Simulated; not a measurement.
# Mo2Ru6, a composed functional: a self-consistent calculation at fixed positions

Program: an electronic-structure code (development build), plane waves with its own PAW datasets. The cell is a known structure type with other elements put in, at an estimated volume. It was generated, and needn't be a real material.

## Input

Lengths are in Å, energies in eV and positions fractional. Keys for the starting density, mixing and convergence are left out.

```yaml
crystal:
  lattice:
    - [2.77432925, 4.80527426, 0.0]
    - [-2.77432925, 4.80527426, 0.0]
    - [0.0, 0.0, 4.42387504]
  atoms:
    - { symbol: Mo, position: [0.3333, 0.3334, 0.25] }
    - { symbol: Mo, position: [0.6666, 0.6667, 0.75] }
    - { symbol: Ru, position: [0.833, 0.833, 0.25] }
    - { symbol: Ru, position: [0.167, 0.666, 0.75] }
    - { symbol: Ru, position: [0.334, 0.833, 0.25] }
    - { symbol: Ru, position: [0.167, 0.167, 0.75] }
    - { symbol: Ru, position: [0.833, 0.334, 0.25] }
    - { symbol: Ru, position: [0.666, 0.167, 0.75] }
kpoints:
  mp_grid: { grid: [4, 4, 4], shift: [0.0, 0.0, 0.5] }
magnetization:
  spin_polarized: false
scf:
  occupations: { method: fermi_dirac }
  lower_state_search: "off"
hamiltonian:
  pseudopotentials: { kind: paw }
  xc:
    exchange: { pbe: { weight: 1.0, kappa: 1.022, mu: 0.2189 } }
    correlation: pbesol
basis:
  ecutwfc: 420
```

## Result

- Free energy: -45270.3604 eV per cell, -5658.7950 eV per atom (its zero depends on the PAW datasets)
- Energy extrapolated to zero smearing: -45270.2122 eV per cell
- Valence electrons: 124
- k-points at the start of the run: 14
- Spin: not polarised

Electrons near each atom are the smooth valence density's integral over a sphere (radii in Å: Mo 1.40, Ru 1.40). The spheres may overlap, only waves up to 11 Å⁻¹ are summed, and the values aren't ionic charges.

| Atom | Electrons |
|---|---|
| Mo 1 | 12.76 |
| Mo 2 | 12.76 |
| Ru 3 | 15.29 |
| Ru 4 | 15.29 |
| Ru 5 | 15.29 |
| Ru 6 | 15.29 |
| Ru 7 | 15.29 |
| Ru 8 | 15.29 |

Long-wave Fourier components of the smooth valence density, as its integral over the cell times exp(-iG·r), in electrons:

| h k l | d, Å | Re | Im |
|---|---|---|---|
| 0 1 0 | 4.805 | 1.89 | 0.00 |
| 1 0 0 | 4.805 | 1.89 | 0.00 |
| 1 1 0 | 4.805 | 1.89 | 0.00 |
| 0 1 1 | 3.255 | 3.58 | 0.00 |
| 0 1 -1 | 3.255 | -3.58 | 0.00 |
| 1 0 1 | 3.255 | 3.58 | 0.00 |
| 1 0 -1 | 3.255 | -3.58 | 0.00 |
| 1 1 1 | 3.255 | -3.58 | 0.00 |
| 1 1 -1 | 3.255 | 3.58 | 0.00 |
| 1 -1 0 | 2.774 | -3.78 | 0.01 |
| 1 2 0 | 2.774 | -3.78 | 0.00 |
| 2 1 0 | 2.774 | -3.78 | 0.00 |
| 0 2 0 | 2.403 | -28.4 | 0.00 |
| 2 0 0 | 2.403 | -28.4 | 0.00 |

This state isn't known to be the ground state.
